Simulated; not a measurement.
# ISr2NEu, r2SCAN: a self-consistent calculation at fixed positions

Program: an electronic-structure code (development build), plane waves with its own PAW datasets. The cell is a crystal's, with a point defect. It was generated, and needn't be a real material.

## Input

Lengths are in Å, energies in eV and positions fractional. Keys for the starting density, mixing and convergence are left out.

```yaml
crystal:
  lattice:
    - [2.163422, 3.752046, -0.012171]
    - [-2.200133, 3.773241, -0.012315]
    - [-2.187619, 1.237649, 8.338429]
  atoms:
    - { symbol: I, position: [0.013328, 0.97899, 0.015561] }
    - { symbol: Sr, position: [0.253799, 0.496614, 0.82049] }
    - { symbol: Sr, position: [0.743393, 0.558495, 0.180033] }
    - { symbol: "N", position: [0.489939, 0.02174, 0.490773] }
    - { symbol: Eu, position: [0.146715, 0.761969, 0.392937] }
kpoints:
  mp_grid: { grid: [5, 5, 2], shift: [0.5, 0.5, 0.0] }
magnetization:
  spin_polarized: false
scf:
  occupations: { method: gaussian, width: 0.1086 }
  lower_state_search: standard
hamiltonian:
  pseudopotentials: { kind: paw }
  xc: r2scan
basis:
  ecutwfc: 500
```

## Result

- Free energy: -23795.0448 eV per cell, -4759.0090 eV per atom (its zero depends on the PAW datasets)
- Energy extrapolated to zero smearing: -23795.0177 eV per cell
- Valence electrons: 59
- k-points at the start of the run: 26
- Spin: not polarised

Electrons near each atom are the smooth valence density's integral over a sphere (radii in Å: I 1.40, Sr 1.40, N 1.02, Eu 1.40). The spheres may overlap, only waves up to 11 Å⁻¹ are summed, and the values aren't ionic charges.

| Atom | Electrons |
|---|---|
| I 1 | 15.42 |
| Sr 2 | 8.14 |
| Sr 3 | 8.40 |
| N 4 | 4.49 |
| Eu 5 | 14.85 |

Long-wave Fourier components of the smooth valence density, as its integral over the cell times exp(-iG·r), in electrons:

| h k l | d, Å | Re | Im |
|---|---|---|---|
| 0 0 1 | 8.342 | 6.11 | -11.5 |
| 0 0 2 | 4.171 | 11.5 | 9.92 |
| 0 1 1 | 3.746 | 11.3 | -8.12 |
| 1 1 0 | 3.724 | 15.3 | 7.28 |
| 1 0 0 | 3.715 | 14.1 | -10.2 |
| 0 1 0 | 3.631 | 5.55 | 14.1 |
| 1 0 -1 | 3.603 | 5.68 | 11.2 |
| 1 1 1 | 3.597 | 1.53 | -9.39 |
| 0 1 2 | 3.237 | 12.1 | 0.89 |
| 1 1 -1 | 3.234 | 12.1 | 0.81 |
| 1 0 1 | 3.217 | 13.0 | 1.03 |
| 0 1 -1 | 3.027 | -5.63 | -3.09 |
| 1 0 -2 | 3.010 | -6.61 | -6.15 |
| 1 1 2 | 2.998 | -2.78 | 8.40 |

This state isn't known to be the ground state.
